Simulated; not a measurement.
# As4BaClO6, PBE: a self-consistent calculation at fixed positions

Program: an electronic-structure code (development build), plane waves with its own PAW datasets. The cell is a known structure type with other elements put in, at an estimated volume. It was generated, and needn't be a real material.

## Input

Lengths are in Å, energies in eV and positions fractional. Keys for the starting density, mixing and convergence are left out.

```yaml
crystal:
  lattice:
    - [5.26876, 0.0, 0.0]
    - [-2.63438, 4.562885, 0.0]
    - [0.0, 0.0, 8.921149]
  atoms:
    - { symbol: As, position: [0.33333, 0.66667, 0.29528] }
    - { symbol: As, position: [0.66667, 0.33333, 0.29528] }
    - { symbol: As, position: [0.33333, 0.66667, 0.70472] }
    - { symbol: As, position: [0.66667, 0.33333, 0.70472] }
    - { symbol: Ba, position: [0.0, 0.0, 0.0] }
    - { symbol: Cl, position: [0.0, 0.0, 0.5] }
    - { symbol: O, position: [0.5, 0.5, 0.1861] }
    - { symbol: O, position: [0.0, 0.5, 0.1861] }
    - { symbol: O, position: [0.5, 0.0, 0.1861] }
    - { symbol: O, position: [0.5, 0.5, 0.8139] }
    - { symbol: O, position: [0.5, 0.0, 0.8139] }
    - { symbol: O, position: [0.0, 0.5, 0.8139] }
kpoints:
  mp_grid: { grid: [4, 4, 2], shift: [0.0, 0.0, 0.0] }
magnetization:
  spin_polarized: false
scf:
  occupations: { method: cold, width: 0.0214 }
  lower_state_search: "off"
hamiltonian:
  pseudopotentials: { kind: paw }
  xc: pbe
basis:
  ecutwfc: 420
```

## Result

- Free energy: -29859.3215 eV per cell, -2488.2768 eV per atom (its zero depends on the PAW datasets)
- Energy extrapolated to zero smearing: -29859.3215 eV per cell
- Valence electrons: 113
- k-points at the start of the run: 8
- Spin: not polarised

Electrons near each atom are the smooth valence density's integral over a sphere (radii in Å: As 1.40, Ba 1.40, Cl 1.28, O 0.95). The spheres may overlap, only waves up to 11 Å⁻¹ are summed, and the values aren't ionic charges.

| Atom | Electrons |
|---|---|
| As 1 | 15.05 |
| As 2 | 15.05 |
| As 3 | 15.05 |
| As 4 | 15.05 |
| Ba 5 | 7.26 |
| Cl 6 | 6.13 |
| O 7 | 5.81 |
| O 8 | 5.81 |
| O 9 | 5.81 |
| O 10 | 5.81 |
| O 11 | 5.81 |
| O 12 | 5.81 |

Long-wave Fourier components of the smooth valence density, as its integral over the cell times exp(-iG·r), in electrons:

| h k l | d, Å | Re | Im |
|---|---|---|---|
| 0 0 1 | 8.921 | -0.34 | 0.00 |
| 0 1 0 | 4.563 | -23.8 | 0.00 |
| 1 0 0 | 4.563 | -23.8 | 0.00 |
| 1 -1 0 | 4.563 | -23.8 | 0.00 |
| 0 0 2 | 4.461 | -51.0 | 0.00 |
| 1 0 1 | 4.062 | 2.91 | 0.00 |
| 1 0 -1 | 4.062 | 2.91 | 0.00 |
| 1 -1 1 | 4.062 | 2.91 | 0.00 |
| 1 -1 -1 | 4.062 | 2.91 | 0.00 |
| 0 1 1 | 4.062 | 2.91 | 0.00 |
| 0 1 -1 | 4.062 | 2.91 | 0.00 |
| 0 1 2 | 3.190 | 31.2 | 0.00 |
| 0 1 -2 | 3.190 | 31.2 | 0.00 |
| 1 0 2 | 3.190 | 31.2 | 0.00 |

This state isn't known to be the ground state.
